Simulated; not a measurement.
# PtH, r2SCAN: a self-consistent calculation at fixed positions

Program: an electronic-structure code (development build), plane waves with its own PAW datasets. The cell is a known structure type with other elements put in, then strained and with its atoms displaced. It was generated, and needn't be a real material.

## Input

Lengths are in Å, energies in eV and positions fractional. Keys for the starting density, mixing and convergence are left out.

```yaml
crystal:
  lattice:
    - [0.001852, 2.023063, 1.997148]
    - [2.0018, 0.00118, 1.997821]
    - [2.00088, 2.022815, 0.0021]
  atoms:
    - { symbol: Pt, position: [0.004276, 0.025306, 0.006389] }
    - { symbol: H, position: [0.528797, 0.458487, 0.512572] }
kpoints:
  mp_grid: { grid: [8, 8, 8], shift: [0.0, 0.0, 0.5] }
magnetization:
  spin_polarized: false
scf:
  occupations: { method: fermi_dirac }
  lower_state_search: "off"
hamiltonian:
  pseudopotentials: { kind: paw }
  xc: r2scan
basis:
  ecutwfc: 500
```

## Result

- Free energy: -12551.9943 eV per cell, -6275.9972 eV per atom (its zero depends on the PAW datasets)
- Energy extrapolated to zero smearing: -12551.9869 eV per cell
- Valence electrons: 19
- k-points at the start of the run: 256
- Spin: not polarised

Electrons near each atom are the smooth valence density's integral over a sphere (radii in Å: Pt 1.40, H 0.66). The spheres may overlap, only waves up to 11 Å⁻¹ are summed, and the values aren't ionic charges.

| Atom | Electrons |
|---|---|
| Pt 1 | 17.35 |
| H 2 | 0.66 |

Long-wave Fourier components of the smooth valence density, as its integral over the cell times exp(-iG·r), in electrons:

| h k l | d, Å | Re | Im |
|---|---|---|---|
| 1 1 1 | 2.319 | 7.45 | -1.83 |
| 0 1 0 | 2.317 | 7.56 | -1.43 |
| 1 0 0 | 2.316 | 7.65 | -0.13 |
| 0 0 1 | 2.315 | 7.62 | -0.29 |
| 1 0 1 | 2.022 | 6.90 | -0.54 |
| 0 1 1 | 2.000 | 6.66 | -1.20 |
| 1 1 0 | 1.996 | 6.66 | -1.15 |
| 1 1 2 | 1.423 | 2.93 | -0.76 |
| 1 -1 0 | 1.422 | 2.98 | 0.28 |
| 2 1 1 | 1.421 | 2.93 | -0.74 |
| 0 1 -1 | 1.420 | 2.98 | -0.26 |
| 1 2 1 | 1.414 | 2.76 | -0.99 |
| 1 0 -1 | 1.412 | 2.96 | 0.02 |
| 2 1 2 | 1.217 | 1.38 | -0.43 |

This state isn't known to be the ground state.
